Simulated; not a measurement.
# Co4Sc4, PBEsol: a self-consistent calculation at fixed positions

Program: an electronic-structure code (development build), plane waves with its own PAW datasets. The cell is strained, with displaced atoms. It was generated, and needn't be a real material.

## Input

Lengths are in Å, energies in eV and positions fractional. Keys for the starting density, mixing and convergence are left out.

```yaml
crystal:
  lattice:
    - [3.181029, 3.06902, -3.191692]
    - [-3.153318, 3.04579, 3.196173]
    - [3.173439, 0.016096, 3.200198]
  atoms:
    - { symbol: Co, position: [0.964221, 0.974683, 0.999922] }
    - { symbol: Co, position: [0.514235, 0.494087, 0.98335] }
    - { symbol: Co, position: [0.783492, 0.25488, 0.493834] }
    - { symbol: Co, position: [0.273144, 0.75207, 0.504193] }
    - { symbol: Sc, position: [0.256688, 0.270196, 0.465519] }
    - { symbol: Sc, position: [0.773281, 0.736842, 0.495167] }
    - { symbol: Sc, position: [0.498936, 0.998893, 0.003623] }
    - { symbol: Sc, position: [0.001683, 0.515313, 0.991302] }
kpoints:
  mp_grid: { grid: [4, 4, 4], shift: [0.5, 0.5, 0.0] }
magnetization:
  spin_polarized: false
scf:
  occupations: { method: fermi_dirac, width: 0.0118 }
  lower_state_search: "off"
hamiltonian:
  pseudopotentials: { kind: paw }
  xc: pbesol
basis:
  ecutwfc: 420
```

## Result

- Free energy: -28819.6549 eV per cell, -3602.4569 eV per atom (its zero depends on the PAW datasets)
- Energy extrapolated to zero smearing: -28819.6533 eV per cell
- Valence electrons: 112
- k-points at the start of the run: 32
- Spin: not polarised

Electrons near each atom are the smooth valence density's integral over a sphere (radii in Å: Co 1.39, Sc 1.40). The spheres may overlap, only waves up to 11 Å⁻¹ are summed, and the values aren't ionic charges.

| Atom | Electrons |
|---|---|
| Co 1 | 16.68 |
| Co 2 | 16.70 |
| Co 3 | 16.69 |
| Co 4 | 16.69 |
| Sc 5 | 9.75 |
| Sc 6 | 9.83 |
| Sc 7 | 9.74 |
| Sc 8 | 9.82 |

Long-wave Fourier components of the smooth valence density, as its integral over the cell times exp(-iG·r), in electrons:

| h k l | d, Å | Re | Im |
|---|---|---|---|
| 1 0 0 | 5.069 | 1.59 | 4.37 |
| 0 1 0 | 5.045 | -2.27 | 2.81 |
| 0 0 1 | 4.507 | 0.12 | -0.42 |
| 1 -1 0 | 4.498 | 0.00 | 1.81 |
| 0 1 1 | 3.379 | -0.49 | 0.43 |
| 1 0 1 | 3.370 | -2.36 | 3.16 |
| 1 0 -1 | 3.366 | -1.27 | 5.11 |
| 0 1 -1 | 3.343 | 3.75 | 3.82 |
| 1 -1 -1 | 3.197 | 25.0 | -4.13 |
| 1 -1 1 | 3.170 | 25.6 | -4.78 |
| 1 1 0 | 3.057 | 23.9 | 1.16 |
| 2 -1 0 | 2.698 | 0.88 | 5.62 |
| 1 -2 0 | 2.687 | -3.28 | 2.09 |
| 1 1 1 | 2.539 | -0.42 | 9.70 |

This state isn't known to be the ground state.
